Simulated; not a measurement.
# Ba2Mo2Au8, r2SCAN: a self-consistent calculation at fixed positions

Program: an electronic-structure code (development build), plane waves with its own PAW datasets. The cell is disordered. It was generated, and needn't be a real material.

## Input

Lengths are in Å, energies in eV and positions fractional. Keys for the starting density, mixing and convergence are left out.

```yaml
crystal:
  lattice:
    - [7.32547, -0.052846, -1.333407]
    - [-0.122539, 6.439265, -1.467981]
    - [-0.550361, 1.408247, 6.893228]
  atoms:
    - { symbol: Ba, position: [0.367917, 0.985871, 0.789955] }
    - { symbol: Ba, position: [0.688153, 0.409142, 0.043946] }
    - { symbol: Mo, position: [0.786846, 0.178714, 0.493771] }
    - { symbol: Mo, position: [0.415383, 0.922854, 0.329226] }
    - { symbol: Au, position: [0.47124, 0.463035, 0.438286] }
    - { symbol: Au, position: [0.797359, 0.6412, 0.669748] }
    - { symbol: Au, position: [0.058303, 0.813329, 0.365341] }
    - { symbol: Au, position: [0.716574, 0.898835, 0.152251] }
    - { symbol: Au, position: [0.167496, 0.544733, 0.666092] }
    - { symbol: Au, position: [0.239402, 0.544986, 0.069613] }
    - { symbol: Au, position: [0.049979, 0.136071, 0.003634] }
    - { symbol: Au, position: [0.146657, 0.229436, 0.39938] }
kpoints:
  mp_grid: { grid: [3, 3, 3], shift: [0.5, 0.0, 0.5] }
magnetization:
  spin_polarized: false
scf:
  occupations: { method: cold, width: 0.0317 }
  lower_state_search: "off"
hamiltonian:
  pseudopotentials: { kind: paw }
  xc: r2scan
basis:
  ecutwfc: 500
```

## Result

- Free energy: -127165.9705 eV per cell, -10597.1642 eV per atom (its zero depends on the PAW datasets)
- Energy extrapolated to zero smearing: -127165.9713 eV per cell
- Valence electrons: 200
- k-points at the start of the run: 14
- Spin: not polarised

Electrons near each atom are the smooth valence density's integral over a sphere (radii in Å: Ba 1.40, Mo 1.40, Au 1.40). The spheres may overlap, only waves up to 11 Å⁻¹ are summed, and the values aren't ionic charges.

| Atom | Electrons |
|---|---|
| Ba 1 | 7.35 |
| Ba 2 | 7.32 |
| Mo 3 | 12.08 |
| Mo 4 | 12.13 |
| Au 5 | 17.75 |
| Au 6 | 17.67 |
| Au 7 | 17.81 |
| Au 8 | 17.86 |
| Au 9 | 17.80 |
| Au 10 | 17.73 |
| Au 11 | 17.73 |
| Au 12 | 17.85 |

Long-wave Fourier components of the smooth valence density, as its integral over the cell times exp(-iG·r), in electrons:

| h k l | d, Å | Re | Im |
|---|---|---|---|
| 1 0 0 | 7.203 | 21.2 | -20.1 |
| 0 0 1 | 6.826 | -24.2 | -27.2 |
| 0 1 0 | 6.604 | -9.22 | 6.22 |
| 1 0 -1 | 5.731 | 10.1 | -4.44 |
| 1 1 0 | 4.891 | -0.19 | 11.7 |
| 1 -1 0 | 4.845 | 16.7 | 22.3 |
| 0 1 -1 | 4.790 | 14.3 | 27.0 |
| 0 1 1 | 4.704 | 9.49 | -26.7 |
| 1 0 1 | 4.427 | -2.96 | 8.64 |
| 1 1 -1 | 4.378 | -10.5 | 8.50 |
| 1 -1 -1 | 4.280 | -14.5 | 34.4 |
| 1 -1 1 | 3.687 | 12.0 | 8.43 |
| 1 1 1 | 3.668 | 1.97 | -18.0 |
| 2 0 0 | 3.602 | -21.1 | -23.4 |

This state isn't known to be the ground state.
